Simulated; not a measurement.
# O6W2, r2SCAN with spin-orbit coupling: a self-consistent calculation at fixed positions

Program: an electronic-structure code (development build), plane waves with its own PAW datasets. The cell is strained, with displaced atoms. It was generated, and needn't be a real material.

## Input

Lengths are in Å, energies in eV and positions fractional. Keys for the starting density, mixing and convergence are left out.

```yaml
crystal:
  lattice:
    - [5.50991363, 0.01292063, -0.10040392]
    - [0.01292063, 5.74699685, 0.11567029]
    - [-0.06765252, 0.07793905, 3.81052462]
  atoms:
    - { symbol: O, position: [0.24162417, 0.25008318, 0.48166082] }
    - { symbol: O, position: [0.74332391, 0.74500743, 0.52041317] }
    - { symbol: W, position: [0.24661071, 0.245536, 0.91946878], spin: 1, spin_axis: [-0.01775, 0.02045, 0.99963] }
    - { symbol: W, position: [0.74571514, 0.74484575, 0.07288943], spin: 1, spin_axis: [-0.01775, 0.02045, 0.99963] }
    - { symbol: O, position: [0.0048894, 0.99210766, 0.99953868] }
    - { symbol: O, position: [0.51141951, 0.01438435, 0.00655762] }
    - { symbol: O, position: [0.52189246, 0.50438189, 0.99700423] }
    - { symbol: O, position: [0.98552535, 0.49688407, 0.00044221] }
kpoints:
  mp_grid: { grid: [3, 3, 5], shift: [0.0, 0.5, 0.0] }
magnetization:
  noncollinear: true
  spin_orbit: true
scf:
  occupations: { method: gaussian, width: 0.0115 }
hamiltonian:
  pseudopotentials: { kind: paw_fr }
  xc: r2scan
basis:
  ecutwfc: 500
```

## Result

- Free energy: -24158.2828 eV per cell, -3019.7854 eV per atom (its zero depends on the PAW datasets)
- Energy extrapolated to zero smearing: -24158.2828 eV per cell
- Valence electrons: 64
- k-points at the start of the run: 45
- Spin: spinor wavefunctions, with every site's spin moment under 0.01 μB

Electrons near each atom are the smooth valence density's integral over a sphere (radii in Å: O 0.95, W 1.40). The spheres may overlap, only waves up to 11 Å⁻¹ are summed, and the values aren't ionic charges.

| Atom | Electrons |
|---|---|
| O 1 | 5.93 |
| O 2 | 5.90 |
| W 3 | 13.13 |
| W 4 | 13.34 |
| O 5 | 5.69 |
| O 6 | 5.71 |
| O 7 | 5.72 |
| O 8 | 5.69 |

Long-wave Fourier components of the smooth valence density, as the integral over the cell of the density times exp(-iG·r), in electrons:

| h k l | d, Å | Re | Im |
|---|---|---|---|
| 0 1 0 | 5.743 | -0.25 | -0.15 |
| 1 0 0 | 5.507 | 0.06 | 1.56 |
| 1 1 0 | 3.986 | -28.1 | -2.16 |
| 1 -1 0 | 3.964 | 28.0 | -1.25 |
| 0 0 1 | 3.806 | 25.7 | 0.32 |
| 0 1 1 | 3.234 | 6.06 | -0.03 |
| 1 0 -1 | 3.186 | -5.96 | 1.16 |
| 0 1 -1 | 3.115 | -5.67 | 0.05 |
| 1 0 1 | 3.080 | 5.67 | 1.58 |
| 0 2 0 | 2.872 | -4.71 | -1.59 |
| 1 -1 -1 | 2.823 | 2.98 | -2.18 |
| 1 1 1 | 2.756 | -2.85 | -0.62 |
| 2 0 0 | 2.754 | -4.57 | -2.70 |
| 1 1 -1 | 2.750 | -2.91 | -0.48 |

This state isn't known to be the ground state.
